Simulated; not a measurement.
# F6PtMnRe, a composed functional: a self-consistent calculation at fixed positions

Program: an electronic-structure code (development build), plane waves with its own PAW datasets. The cell is a crystal's, with a point defect. It was generated, and needn't be a real material.

## Input

Lengths are in Å, energies in eV and positions fractional. Keys for the starting density, mixing and convergence are left out.

```yaml
crystal:
  lattice:
    - [5.454953, 0.059314, -0.040242]
    - [-2.676109, 4.585077, 0.026233]
    - [-0.071746, -3.069909, 5.040924]
  atoms:
    - { symbol: F, position: [0.235999, 0.903375, 0.77612] }
    - { symbol: F, position: [0.853274, 0.069042, 0.706114] }
    - { symbol: F, position: [0.669321, 0.567249, 0.778183] }
    - { symbol: F, position: [0.772433, 0.144225, 0.273059] }
    - { symbol: F, position: [0.101884, 0.83982, 0.244741] }
    - { symbol: F, position: [0.334897, 0.480039, 0.253429] }
    - { symbol: Pt, position: [0.034437, 0.063257, 0.009727] }
    - { symbol: Mn, position: [0.466827, 0.937421, 0.485589] }
    - { symbol: Re, position: [0.348023, 0.57304, 0.927378] }
kpoints:
  mp_grid: { grid: [4, 5, 4], shift: [0.0, 0.5, 0.0] }
magnetization:
  spin_polarized: false
scf:
  occupations: { method: fermi_dirac, width: 0.0139 }
  lower_state_search: "off"
hamiltonian:
  pseudopotentials: { kind: paw }
  xc: { exchange: { slater: 0.29, rpbe: 0.71 }, correlation: pbe }
basis:
  ecutwfc: 420
```

## Result

- Free energy: -31881.7282 eV per cell, -3542.4142 eV per atom (its zero depends on the PAW datasets)
- Energy extrapolated to zero smearing: -31881.7219 eV per cell
- Valence electrons: 90
- k-points at the start of the run: 42
- Spin: not polarised

Electrons near each atom are the smooth valence density's integral over a sphere (radii in Å: F 0.96, Pt 1.40, Mn 1.40, Re 1.40). The spheres may overlap, only waves up to 11 Å⁻¹ are summed, and the values aren't ionic charges.

| Atom | Electrons |
|---|---|
| F 1 | 6.70 |
| F 2 | 6.70 |
| F 3 | 6.72 |
| F 4 | 6.63 |
| F 5 | 6.63 |
| F 6 | 6.90 |
| Pt 7 | 17.63 |
| Mn 8 | 14.39 |
| Re 9 | 13.30 |

Long-wave Fourier components of the smooth valence density, as its integral over the cell times exp(-iG·r), in electrons:

| h k l | d, Å | Re | Im |
|---|---|---|---|
| 0 0 1 | 5.045 | 12.0 | 2.61 |
| 1 0 0 | 4.509 | -0.67 | -13.3 |
| 1 -1 0 | 4.463 | 5.54 | 15.7 |
| 0 1 -1 | 4.410 | -3.55 | -0.87 |
| 1 0 -1 | 4.038 | 21.1 | -6.45 |
| 0 1 0 | 3.944 | 19.8 | 6.95 |
| 1 -1 1 | 3.937 | 28.2 | 10.2 |
| 1 -1 -1 | 2.955 | 20.0 | -0.84 |
| 1 0 1 | 2.941 | 11.5 | -11.1 |
| 0 1 -2 | 2.921 | 15.2 | 6.48 |
| 2 -1 0 | 2.727 | 11.8 | -5.83 |
| 1 1 -1 | 2.705 | 7.46 | 0.53 |
| 1 -2 1 | 2.654 | 10.7 | -3.79 |
| 1 0 -2 | 2.564 | -10.6 | 0.77 |

This state isn't known to be the ground state.
